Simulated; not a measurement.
# CaB6Sn2Te2Au2, r2SCAN: a self-consistent calculation at fixed positions

Program: an electronic-structure code (development build), plane waves with its own PAW datasets. The cell is a stack of two films. It was generated, and needn't be a real material.

## Input

Lengths are in Å, energies in eV and positions fractional. Keys for the starting density, mixing and convergence are left out.

```yaml
crystal:
  lattice:
    - [4.510378, -0.026849, -0.015559]
    - [-0.026849, 4.496608, 0.008597]
    - [-0.042963, 0.023738, 12.648177]
  atoms:
    - { symbol: Ca, position: [0.567175, 0.841127, 0.189153] }
    - { symbol: B, position: [0.36513, 0.32788, 0.035099] }
    - { symbol: B, position: [0.771467, 0.323522, 0.044154] }
    - { symbol: B, position: [0.073051, 0.619962, 0.040371] }
    - { symbol: B, position: [0.077886, 0.04185, 0.038943] }
    - { symbol: B, position: [0.081184, 0.336823, 0.11445] }
    - { symbol: B, position: [0.068022, 0.319642, 0.243836] }
    - { symbol: Sn, position: [0.417294, 0.899413, 0.404994] }
    - { symbol: Sn, position: [0.879949, 0.342895, 0.740105] }
    - { symbol: Te, position: [0.883173, 0.385542, 0.413222] }
    - { symbol: Te, position: [0.372635, 0.885781, 0.728672] }
    - { symbol: Au, position: [0.396614, 0.398557, 0.561028] }
    - { symbol: Au, position: [0.884065, 0.895895, 0.896922] }
kpoints:
  mp_grid: { grid: [4, 4, 2], shift: [0.0, 0.0, 0.0] }
magnetization:
  spin_polarized: false
scf:
  occupations: { method: fermi_dirac, width: 0.0208 }
  lower_state_search: "off"
hamiltonian:
  pseudopotentials: { kind: paw }
  xc: r2scan
basis:
  ecutwfc: 500
```

## Result

- Free energy: -55149.9491 eV per cell, -4242.3038 eV per atom (its zero depends on the PAW datasets)
- Energy extrapolated to zero smearing: -55149.9461 eV per cell
- Valence electrons: 126
- k-points at the start of the run: 20
- Spin: not polarised

Electrons near each atom are the smooth valence density's integral over a sphere (radii in Å: Ca 1.40, B 1.15, Sn 1.40, Te 1.40, Au 1.40). The spheres may overlap, only waves up to 11 Å⁻¹ are summed, and the values aren't ionic charges.

| Atom | Electrons |
|---|---|
| Ca 1 | 8.36 |
| B 2 | 3.07 |
| B 3 | 2.99 |
| B 4 | 3.14 |
| B 5 | 3.28 |
| B 6 | 4.01 |
| B 7 | 2.63 |
| Sn 8 | 12.18 |
| Sn 9 | 12.09 |
| Te 10 | 14.11 |
| Te 11 | 14.04 |
| Au 12 | 17.80 |
| Au 13 | 17.90 |

Long-wave Fourier components of the smooth valence density, as its integral over the cell times exp(-iG·r), in electrons:

| h k l | d, Å | Re | Im |
|---|---|---|---|
| 0 0 1 | 12.648 | -12.6 | 14.7 |
| 0 0 2 | 6.324 | 2.98 | 9.53 |
| 1 0 0 | 4.510 | -1.97 | 1.76 |
| 0 1 0 | 4.496 | 3.11 | -2.89 |
| 1 0 -1 | 4.257 | 20.7 | 8.88 |
| 0 1 1 | 4.242 | 19.4 | 18.7 |
| 1 0 1 | 4.239 | 22.6 | 17.3 |
| 0 1 -1 | 4.232 | 19.6 | 10.4 |
| 0 0 3 | 4.216 | -3.64 | -17.9 |
| 1 0 -2 | 3.684 | 18.3 | -22.4 |
| 0 1 2 | 3.671 | -22.2 | 6.86 |
| 1 0 2 | 3.660 | -16.4 | 16.0 |
| 0 1 -2 | 3.658 | -1.14 | -24.0 |
| 1 -1 0 | 3.203 | -12.8 | 10.2 |

This state isn't known to be the ground state.
